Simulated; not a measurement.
# In8Pt2Yb2, PBE: a self-consistent calculation at fixed positions

Program: an electronic-structure code (development build), plane waves with its own PAW datasets. The cell is disordered. It was generated, and needn't be a real material.

## Input

Lengths are in Å, energies in eV and positions fractional. Keys for the starting density, mixing and convergence are left out.

```yaml
crystal:
  lattice:
    - [5.865922, -1.797579, -0.397544]
    - [-0.8222, 7.240699, -0.67156]
    - [0.464748, -0.84245, 6.824351]
  atoms:
    - { symbol: In, position: [0.103443, 0.330816, 0.954107] }
    - { symbol: In, position: [0.889655, 0.226859, 0.556257] }
    - { symbol: Pt, position: [0.105987, 0.984128, 0.048439] }
    - { symbol: Pt, position: [0.395944, 0.86434, 0.493952] }
    - { symbol: In, position: [0.546674, 0.144029, 0.257349] }
    - { symbol: In, position: [0.421266, 0.733202, 0.083447] }
    - { symbol: In, position: [0.677354, 0.994955, 0.84026] }
    - { symbol: In, position: [0.091124, 0.648858, 0.763241] }
    - { symbol: Yb, position: [0.641201, 0.416418, 0.958647] }
    - { symbol: Yb, position: [0.437539, 0.477544, 0.543907] }
    - { symbol: In, position: [0.003121, 0.522327, 0.32793] }
    - { symbol: In, position: [0.829102, 0.827, 0.344445] }
kpoints:
  mp_grid: { grid: [3, 3, 3], shift: [0.5, 0.5, 0.0] }
magnetization:
  spin_polarized: false
scf:
  occupations: { method: fermi_dirac }
  lower_state_search: "off"
hamiltonian:
  pseudopotentials: { kind: paw }
  xc: pbe
basis:
  ecutwfc: 420
```

## Result

- Free energy: -97418.7486 eV per cell, -8118.2291 eV per atom (its zero depends on the PAW datasets)
- Energy extrapolated to zero smearing: -97418.6152 eV per cell
- Valence electrons: 188
- k-points at the start of the run: 14
- Spin: not polarised

Electrons near each atom are the smooth valence density's integral over a sphere (radii in Å: In 1.40, Pt 1.40, Yb 1.40). The spheres may overlap, only waves up to 11 Å⁻¹ are summed, and the values aren't ionic charges.

| Atom | Electrons |
|---|---|
| In 1 | 11.70 |
| In 2 | 11.67 |
| Pt 3 | 16.87 |
| Pt 4 | 16.98 |
| In 5 | 11.66 |
| In 6 | 11.69 |
| In 7 | 11.58 |
| In 8 | 11.63 |
| Yb 9 | 22.13 |
| Yb 10 | 22.06 |
| In 11 | 11.66 |
| In 12 | 11.54 |

Long-wave Fourier components of the smooth valence density, as its integral over the cell times exp(-iG·r), in electrons:

| h k l | d, Å | Re | Im |
|---|---|---|---|
| 0 0 1 | 6.714 | 4.36 | -2.39 |
| 0 1 0 | 6.567 | -13.0 | 2.11 |
| 1 0 0 | 5.651 | -15.3 | 0.78 |
| 1 -1 0 | 5.476 | -11.8 | 5.04 |
| 0 1 -1 | 5.326 | -1.32 | 2.32 |
| 1 -1 1 | 4.549 | -3.40 | -21.3 |
| 1 0 -1 | 4.446 | 11.7 | 6.42 |
| 0 1 1 | 4.245 | 13.2 | -24.1 |
| 1 0 1 | 4.210 | 11.7 | 5.57 |
| 1 -1 -1 | 3.992 | 17.7 | -20.1 |
| 1 1 0 | 3.636 | 24.5 | -0.11 |
| 1 -2 0 | 3.497 | -6.25 | 14.0 |
| 1 1 -1 | 3.434 | 10.9 | -26.2 |
| 1 -2 1 | 3.398 | 5.62 | -15.4 |

This state isn't known to be the ground state.
